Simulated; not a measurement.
# HCl, a composed functional: a self-consistent calculation at fixed positions

Program: an electronic-structure code (development build), plane waves with its own PAW datasets. The cell is a known structure type with other elements put in, at an estimated volume. It was generated, and needn't be a real material.

## Input

Lengths are in Å, energies in eV and positions fractional. Keys for the starting density, mixing and convergence are left out.

```yaml
crystal:
  lattice:
    - [0.0, 2.773904, 2.773904]
    - [2.773904, 0.0, 2.773904]
    - [2.773904, 2.773904, 0.0]
  atoms:
    - { symbol: H, position: [0.0, 0.0, 0.0] }
    - { symbol: Cl, position: [0.5, 0.5, 0.5] }
kpoints:
  mp_grid: { grid: [3, 3, 3], shift: [0, 0, 0] }
magnetization:
  spin_polarized: false
scf:
  occupations: { method: gaussian, width: 0.0191 }
hamiltonian:
  pseudopotentials: { kind: paw }
  xc:
    exchange: pbe
    correlation: pbe
    exx: { coeff: 0.365, omega: 0.26 }
basis:
  ecutwfc: 420
```

## Result

The hybrid ran on the mesh above. Its free energy and density were then corrected to a 6×6×6 mesh, by adding the change that a PBE run showed between the two meshes.

- Free energy: -1093.2130 eV per cell, -546.6065 eV per atom (its zero depends on the PAW datasets)
- Valence electrons: 8
- k-points at the start of the run: 4
- Spin: not polarised

Electrons near each atom are the smooth valence density's integral over a sphere (radii in Å: H 0.66, Cl 1.28). The spheres may overlap, only waves up to 11 Å⁻¹ are summed, and the values aren't ionic charges.

| Atom | Electrons |
|---|---|
| H 1 | 0.22 |
| Cl 2 | 6.00 |

Long-wave Fourier components of the smooth valence density, as its integral over the cell times exp(-iG·r), in electrons:

| h k l | d, Å | Re | Im |
|---|---|---|---|
| 0 1 0 | 3.203 | -3.44 | 0.00 |
| 1 0 0 | 3.203 | -3.44 | 0.00 |
| 0 0 1 | 3.203 | -3.44 | 0.00 |
| 1 1 1 | 3.203 | -3.44 | 0.00 |
| 0 1 1 | 2.774 | 3.30 | 0.00 |
| 1 0 1 | 2.774 | 3.30 | 0.00 |
| 1 1 0 | 2.774 | 3.30 | 0.00 |
| 0 1 -1 | 1.961 | 1.38 | 0.00 |
| 1 0 -1 | 1.961 | 1.38 | 0.00 |
| 1 1 2 | 1.961 | 1.38 | 0.00 |
| 1 2 1 | 1.961 | 1.38 | 0.00 |
| 1 -1 0 | 1.961 | 1.38 | 0.00 |
| 2 1 1 | 1.961 | 1.38 | 0.00 |
| 0 1 2 | 1.673 | -0.48 | 0.00 |

This state isn't known to be the ground state.
